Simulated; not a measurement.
# YRu2Si2, PBE: a self-consistent calculation at fixed positions

Program: an electronic-structure code (development build), plane waves with its own PAW datasets. The cell matches entry 1538179 of the Crystallography Open Database, at 0.979 times its volume per atom.

## Input

Lengths are in Å, energies in eV and positions fractional. Keys for the starting density, mixing and convergence are left out.

```yaml
crystal:
  lattice:
    - [0.0, 4.125776, 0.0]
    - [4.125776, 0.0, 0.0]
    - [2.062888, 2.062888, -4.734213]
  atoms:
    - { symbol: "Y", position: [0.0, 0.0, 0.0] }
    - { symbol: Ru, position: [0.75, 0.25, 0.5] }
    - { symbol: Ru, position: [0.25, 0.75, 0.5] }
    - { symbol: Si, position: [0.375, 0.375, 0.25] }
    - { symbol: Si, position: [0.625, 0.625, 0.75] }
kpoints:
  mp_grid: { grid: [5, 5, 4], shift: [0.0, 0.0, 0.0] }
magnetization:
  spin_polarized: false
scf:
  occupations: { method: fermi_dirac }
  lower_state_search: "off"
hamiltonian:
  pseudopotentials: { kind: paw }
  xc: pbe
basis:
  ecutwfc: 420
```

## Result

- Free energy: -16882.1254 eV per cell, -3376.4251 eV per atom (its zero depends on the PAW datasets)
- Energy extrapolated to zero smearing: -16882.0848 eV per cell
- Valence electrons: 51
- k-points at the start of the run: 33
- Spin: not polarised

Electrons near each atom are the smooth valence density's integral over a sphere (radii in Å: Y 1.40, Ru 1.40, Si 1.40). The spheres may overlap, only waves up to 11 Å⁻¹ are summed, and the values aren't ionic charges.

| Atom | Electrons |
|---|---|
| Y 1 | 8.88 |
| Ru 2 | 15.51 |
| Ru 3 | 15.51 |
| Si 4 | 4.06 |
| Si 5 | 4.06 |

Long-wave Fourier components of the smooth valence density, as its integral over the cell times exp(-iG·r), in electrons:

| h k l | d, Å | Re | Im |
|---|---|---|---|
| 0 0 1 | 4.734 | -18.2 | 0.00 |
| 0 1 0 | 3.782 | 4.05 | 0.00 |
| 0 1 1 | 3.782 | 4.05 | 0.00 |
| 1 0 0 | 3.782 | 4.05 | 0.00 |
| 1 0 1 | 3.782 | 4.05 | 0.00 |
| 1 1 1 | 2.917 | -11.8 | 0.00 |
| 1 -1 0 | 2.917 | -11.8 | 0.00 |
| 0 1 2 | 2.507 | 4.95 | 0.00 |
| 0 1 -1 | 2.507 | 4.95 | 0.00 |
| 1 0 2 | 2.507 | 4.95 | 0.00 |
| 1 0 -1 | 2.507 | 4.95 | 0.00 |
| 1 1 0 | 2.484 | 19.8 | 0.00 |
| 1 1 2 | 2.484 | 19.8 | 0.00 |
| 1 -1 1 | 2.484 | 19.8 | 0.00 |

This state isn't known to be the ground state.
